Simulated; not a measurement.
# RuCd, PBE with spin-orbit coupling: a self-consistent calculation at fixed positions

Program: an electronic-structure code (development build), plane waves with its own PAW datasets. The cell is a known structure type with other elements put in, then strained and with its atoms displaced. It was generated, and needn't be a real material.

## Input

Lengths are in Å, energies in eV and positions fractional. Keys for the starting density, mixing and convergence are left out.

```yaml
crystal:
  lattice:
    - [3.159339, 0.052061, 0.002685]
    - [0.052061, 3.303817, 0.056153]
    - [0.002685, 0.056153, 3.179874]
  atoms:
    - { symbol: Ru, position: [0.993613, 0.001516, 0.008843], spin: 2, spin_axis: [0.00084, 0.01766, 0.99984] }
    - { symbol: Cd, position: [0.494285, 0.494722, 0.489309] }
kpoints:
  mp_grid: { grid: [6, 5, 6], shift: [0.0, 0.0, 0.0] }
magnetization:
  noncollinear: true
  spin_orbit: true
scf:
  occupations: { method: methfessel_paxton, width: 0.0107 }
hamiltonian:
  pseudopotentials: { kind: paw_fr }
  xc: pbe
basis:
  ecutwfc: 420
```

## Result

- Free energy: -14136.2567 eV per cell, -7068.1283 eV per atom (its zero depends on the PAW datasets)
- Energy extrapolated to zero smearing: -14136.2567 eV per cell
- Valence electrons: 36
- k-points at the start of the run: 180
- Spin: spinor wavefunctions
- Total spin moment of the cell: about (0.0, -1.2, -0.1) μB

Electrons near each atom are the smooth valence density's integral over a sphere (radii in Å: Ru 1.40, Cd 1.40). The spheres may overlap, only waves up to 11 Å⁻¹ are summed, and the values aren't ionic charges. The spin moments are the program's own, under a smooth weight round each atom that overlaps its neighbours', so an atom can show some of a neighbour's spin and they needn't add up to the total.

| Atom | Electrons | Spin moment (x, y, z), μB |
|---|---|---|
| Ru 1 | 14.96 | 0.01, -1.01, -0.11 |
| Cd 2 | 19.04 | 0.00, -0.04, 0.00 |

Long-wave Fourier components of the smooth valence density, as its integral over the cell times exp(-iG·r), in electrons:

| h k l | d, Å | Re | Im |
|---|---|---|---|
| 0 1 0 | 3.301 | -3.82 | -0.58 |
| 0 0 1 | 3.179 | -3.81 | -1.51 |
| 1 0 0 | 3.158 | -3.83 | -0.09 |
| 0 1 1 | 2.330 | 18.1 | 0.62 |
| 1 1 0 | 2.320 | 18.0 | 0.97 |
| 0 1 -1 | 2.251 | 17.4 | -0.04 |
| 1 -1 0 | 2.246 | 17.4 | 0.37 |
| 1 0 1 | 2.241 | 17.3 | 0.97 |
| 1 0 -1 | 2.239 | 17.3 | 0.33 |
| 1 1 1 | 1.896 | -3.23 | -1.30 |
| 1 -1 -1 | 1.855 | -3.28 | 1.07 |
| 1 1 -1 | 1.852 | -3.28 | 0.42 |
| 1 -1 1 | 1.815 | -3.21 | -0.59 |
| 0 2 0 | 1.651 | 10.9 | 0.39 |

This state isn't known to be the ground state.
